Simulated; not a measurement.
# Cd2Cu2F8, PBEsol with spin-orbit coupling: a self-consistent calculation at fixed positions

Program: an electronic-structure code (development build), plane waves with its own PAW datasets. The cell matches entry 4030528 of the Crystallography Open Database, at 1.046 times its volume per atom.

## Input

Lengths are in Å, energies in eV and positions fractional. Keys for the starting density, mixing and convergence are left out.

```yaml
crystal:
  lattice:
    - [0.0, 5.408389, 0.0]
    - [5.408389, 0.0, 0.0]
    - [2.704195, 2.704195, -5.237855]
  atoms:
    - { symbol: Cd, position: [0.25, 0.25, 0.5] }
    - { symbol: Cd, position: [0.75, 0.75, 0.5] }
    - { symbol: Cu, position: [0.5, 0.0, 0.0] }
    - { symbol: Cu, position: [0.0, 0.5, 0.0] }
    - { symbol: F, position: [0.8101, 0.3101, 0.746] }
    - { symbol: F, position: [0.3101, 0.4439, 0.746] }
    - { symbol: F, position: [0.4439, 0.9439, 0.746] }
    - { symbol: F, position: [0.9439, 0.8101, 0.746] }
    - { symbol: F, position: [0.6899, 0.5561, 0.254] }
    - { symbol: F, position: [0.1899, 0.6899, 0.254] }
    - { symbol: F, position: [0.0561, 0.1899, 0.254] }
    - { symbol: F, position: [0.5561, 0.0561, 0.254] }
kpoints:
  mp_grid: { grid: [4, 4, 4], shift: [0.0, 0.0, 0.5] }
magnetization:
  noncollinear: true
  spin_orbit: true
scf:
  occupations: { method: cold, width: 0.0881 }
hamiltonian:
  pseudopotentials: { kind: paw_fr }
  xc: pbesol
basis:
  ecutwfc: 420
```

## Result

- Free energy: -35954.0301 eV per cell, -2996.1692 eV per atom (its zero depends on the PAW datasets)
- Energy extrapolated to zero smearing: -35954.0243 eV per cell
- Valence electrons: 134
- k-points at the start of the run: 11
- Spin: spinor wavefunctions, with every site's spin moment under 0.01 μB

Electrons near each atom are the smooth valence density's integral over a sphere (radii in Å: Cd 1.40, Cu 1.40, F 0.96). The spheres may overlap, only waves up to 11 Å⁻¹ are summed, and the values aren't ionic charges.

| Atom | Electrons |
|---|---|
| Cd 1 | 18.51 |
| Cd 2 | 18.51 |
| Cu 3 | 18.81 |
| Cu 4 | 18.81 |
| F 5 | 6.67 |
| F 6 | 6.67 |
| F 7 | 6.67 |
| F 8 | 6.67 |
| F 9 | 6.67 |
| F 10 | 6.67 |
| F 11 | 6.67 |
| F 12 | 6.67 |

Long-wave Fourier components of the smooth valence density, as its integral over the cell times exp(-iG·r), in electrons:

| h k l | d, Å | Re | Im |
|---|---|---|---|
| 0 0 1 | 5.238 | -1.49 | 0.00 |
| 1 -1 0 | 3.824 | -9.01 | 0.00 |
| 1 1 1 | 3.824 | -9.01 | 0.00 |
| 1 1 2 | 3.089 | -56.3 | 0.00 |
| 1 -1 1 | 3.089 | -56.3 | 0.00 |
| 1 1 0 | 3.089 | -56.3 | 0.00 |
| 1 -1 -1 | 3.089 | -56.3 | 0.00 |
| 0 2 1 | 2.704 | 25.0 | 0.00 |
| 2 0 1 | 2.704 | 25.0 | 0.00 |
| 0 0 2 | 2.619 | 11.3 | 0.00 |
| 0 2 0 | 2.403 | 3.60 | 0.00 |
| 2 0 0 | 2.403 | 3.60 | 0.00 |
| 2 0 2 | 2.403 | 3.60 | 0.00 |
| 0 2 2 | 2.403 | 3.60 | 0.00 |

A later search on this cell and these settings reached a state 48 meV per atom lower, so the state above isn't the ground state.
